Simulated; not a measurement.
# Bi2O4ClTb, PBE +U: a self-consistent calculation at fixed positions

Program: an electronic-structure code (development build), plane waves with its own PAW datasets. The cell is a known structure type with other elements put in, at an estimated volume. It was generated, and needn't be a real material.

## Input

Lengths are in Å, energies in eV and positions fractional. Keys for the starting density, mixing and convergence are left out.

```yaml
crystal:
  lattice:
    - [3.89188558, 0.0, 0.0]
    - [0.0, 3.89188558, 0.0]
    - [0.0, 0.0, 8.95902768]
  symmetry: { detect: false, time_reversal: true }
  atoms:
    - { symbol: Bi, position: [0.5, 0.5, 0.7176] }
    - { symbol: Bi, position: [0.5, 0.5, 0.2824] }
    - { symbol: O, position: [0.5, 0.0, 0.843] }
    - { symbol: O, position: [0.0, 0.5, 0.843] }
    - { symbol: O, position: [0.5, 0.0, 0.157] }
    - { symbol: O, position: [0.0, 0.5, 0.157] }
    - { symbol: Cl, position: [0.0, 0.0, 0.5] }
    - { symbol: Tb, position: [0.0, 0.0, 0.0], spin: 6.0 }
kpoints:
  mp_grid: { grid: [5, 5, 2], shift: [0.0, 0.0, 0.0] }
magnetization:
  spin_polarized: true
scf:
  occupations: { method: fermi_dirac }
  lower_state_search: standard
hamiltonian:
  pseudopotentials: { kind: paw }
  xc: pbe
  hubbard:
    projectors: all-electron-ortho-atomic
    sites: [{ species: Tb, l: f, u_eff: 7.15 }]
basis:
  ecutwfc: 420
```

## Result

- Free energy: -38091.6671 eV per cell, -4761.4584 eV per atom (its zero depends on the PAW datasets)
- Energy extrapolated to zero smearing: -38091.6670 eV per cell
- Valence electrons: 80
- k-points at the start of the run: 26
- Spin: collinear
- Total spin moment of the cell: about 6.0 μB

Electrons near each atom are the smooth valence density's integral over a sphere (radii in Å: Bi 1.40, O 0.95, Cl 1.28, Tb 1.40). The spheres may overlap, only waves up to 11 Å⁻¹ are summed, and the values aren't ionic charges. The spin moments are the program's own, from other spheres that don't overlap.

| Atom | Electrons | Spin moment, μB |
|---|---|---|
| Bi 1 | 12.71 | 0.00 |
| Bi 2 | 12.71 | 0.00 |
| O 3 | 5.69 | -0.01 |
| O 4 | 5.69 | -0.01 |
| O 5 | 5.69 | -0.01 |
| O 6 | 5.69 | -0.01 |
| Cl 7 | 6.19 | 0.00 |
| Tb 8 | 16.72 | 5.92 |

Eigenvalues of the Hubbard occupation matrices (spin up; spin down):

- Tb 8 4f: 1.00 1.00 1.00 1.00 1.00 1.00 1.00; 0.00 0.00 0.01 0.01 0.01 0.02 1.00

Long-wave Fourier components of the smooth valence density, as its integral over the cell times exp(-iG·r), in electrons:

| h k l | d, Å | Re | Im |
|---|---|---|---|
| 0 0 1 | 8.959 | 18.5 | 0.00 |
| 0 0 2 | 4.479 | -8.31 | 0.00 |
| 0 1 0 | 3.892 | -1.14 | 0.00 |
| 1 0 0 | 3.892 | -1.14 | 0.00 |
| 0 1 1 | 3.570 | 12.5 | 0.00 |
| 0 1 -1 | 3.570 | 12.5 | 0.00 |
| 1 0 1 | 3.570 | 12.5 | 0.00 |
| 1 0 -1 | 3.570 | 12.5 | 0.00 |
| 0 0 3 | 2.986 | -0.84 | 0.00 |
| 0 1 2 | 2.938 | 28.8 | 0.00 |
| 0 1 -2 | 2.938 | 28.8 | 0.00 |
| 1 0 2 | 2.938 | 28.8 | 0.00 |
| 1 0 -2 | 2.938 | 28.8 | 0.00 |
| 1 1 0 | 2.752 | 11.0 | 0.00 |

This state isn't known to be the ground state. An open f shell has many self-consistent states, and a run often ends in a higher one.
